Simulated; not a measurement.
# O6Si2Cs2Pr4, a composed functional: a self-consistent calculation at fixed positions

Program: an electronic-structure code (development build), plane waves with its own PAW datasets. The cell is a known structure type with other elements put in, at an estimated volume. It was generated, and needn't be a real material.

## Input

Lengths are in Å, energies in eV and positions fractional. Keys for the starting density, mixing and convergence are left out.

```yaml
crystal:
  lattice:
    - [6.75485871, 0.0, 0.0]
    - [0.0, 6.25163877, 0.0]
    - [0.0, 0.0, 6.04047193]
  atoms:
    - { symbol: O, position: [0.25, 0.9556, 0.6512] }
    - { symbol: O, position: [0.25, 0.5444, 0.6512] }
    - { symbol: O, position: [0.75, 0.0444, 0.3488] }
    - { symbol: O, position: [0.75, 0.4556, 0.3488] }
    - { symbol: Si, position: [0.25, 0.75, 0.7817] }
    - { symbol: Si, position: [0.75, 0.25, 0.2183] }
    - { symbol: O, position: [0.25, 0.75, 0.0279] }
    - { symbol: O, position: [0.75, 0.25, 0.9721] }
    - { symbol: Cs, position: [0.75, 0.75, 0.8694] }
    - { symbol: Cs, position: [0.25, 0.25, 0.1306] }
    - { symbol: Pr, position: [0.482, 0.75, 0.3581] }
    - { symbol: Pr, position: [0.018, 0.75, 0.3581] }
    - { symbol: Pr, position: [0.982, 0.25, 0.6419] }
    - { symbol: Pr, position: [0.518, 0.25, 0.6419] }
kpoints:
  mp_grid: { grid: [3, 3, 3], shift: [0.0, 0.5, 0.5] }
magnetization:
  spin_polarized: false
scf:
  occupations: { method: fermi_dirac }
  lower_state_search: "off"
hamiltonian:
  pseudopotentials: { kind: paw }
  xc:
    exchange: { pbe: { weight: 1.0, kappa: 0.453, mu: 0.1292 } }
    correlation: lyp
basis:
  ecutwfc: 420
```

## Result

- Free energy: -43042.4308 eV per cell, -3074.4593 eV per atom (its zero depends on the PAW datasets)
- Energy extrapolated to zero smearing: -43041.5464 eV per cell
- Valence electrons: 114
- k-points at the start of the run: 8
- Spin: not polarised

Electrons near each atom are the smooth valence density's integral over a sphere (radii in Å: O 0.95, Si 1.40, Cs 1.40, Pr 1.40). The spheres may overlap, only waves up to 11 Å⁻¹ are summed, and the values aren't ionic charges.

| Atom | Electrons |
|---|---|
| O 1 | 5.88 |
| O 2 | 5.88 |
| O 3 | 5.88 |
| O 4 | 5.88 |
| Si 5 | 8.21 |
| Si 6 | 8.21 |
| O 7 | 5.89 |
| O 8 | 5.89 |
| Cs 9 | 6.77 |
| Cs 10 | 6.77 |
| Pr 11 | 10.62 |
| Pr 12 | 10.62 |
| Pr 13 | 10.62 |
| Pr 14 | 10.62 |

Long-wave Fourier components of the smooth valence density, as its integral over the cell times exp(-iG·r), in electrons:

| h k l | d, Å | Re | Im |
|---|---|---|---|
| 0 0 1 | 6.040 | -17.7 | 0.00 |
| 1 1 0 | 4.588 | 14.2 | 0.00 |
| 1 -1 0 | 4.588 | -14.2 | 0.00 |
| 1 0 1 | 4.503 | 8.81 | 0.00 |
| 1 0 -1 | 4.503 | -8.81 | 0.00 |
| 0 1 1 | 4.344 | 11.7 | 0.00 |
| 0 1 -1 | 4.344 | -11.7 | 0.00 |
| 1 1 1 | 3.654 | -0.53 | 0.00 |
| 1 1 -1 | 3.654 | -0.53 | 0.00 |
| 1 -1 1 | 3.654 | 0.53 | 0.00 |
| 1 -1 -1 | 3.654 | 0.53 | 0.00 |
| 2 0 0 | 3.377 | -12.8 | 0.00 |
| 0 2 0 | 3.126 | -26.5 | 0.00 |
| 0 0 2 | 3.020 | -4.34 | 0.00 |

This state isn't known to be the ground state.
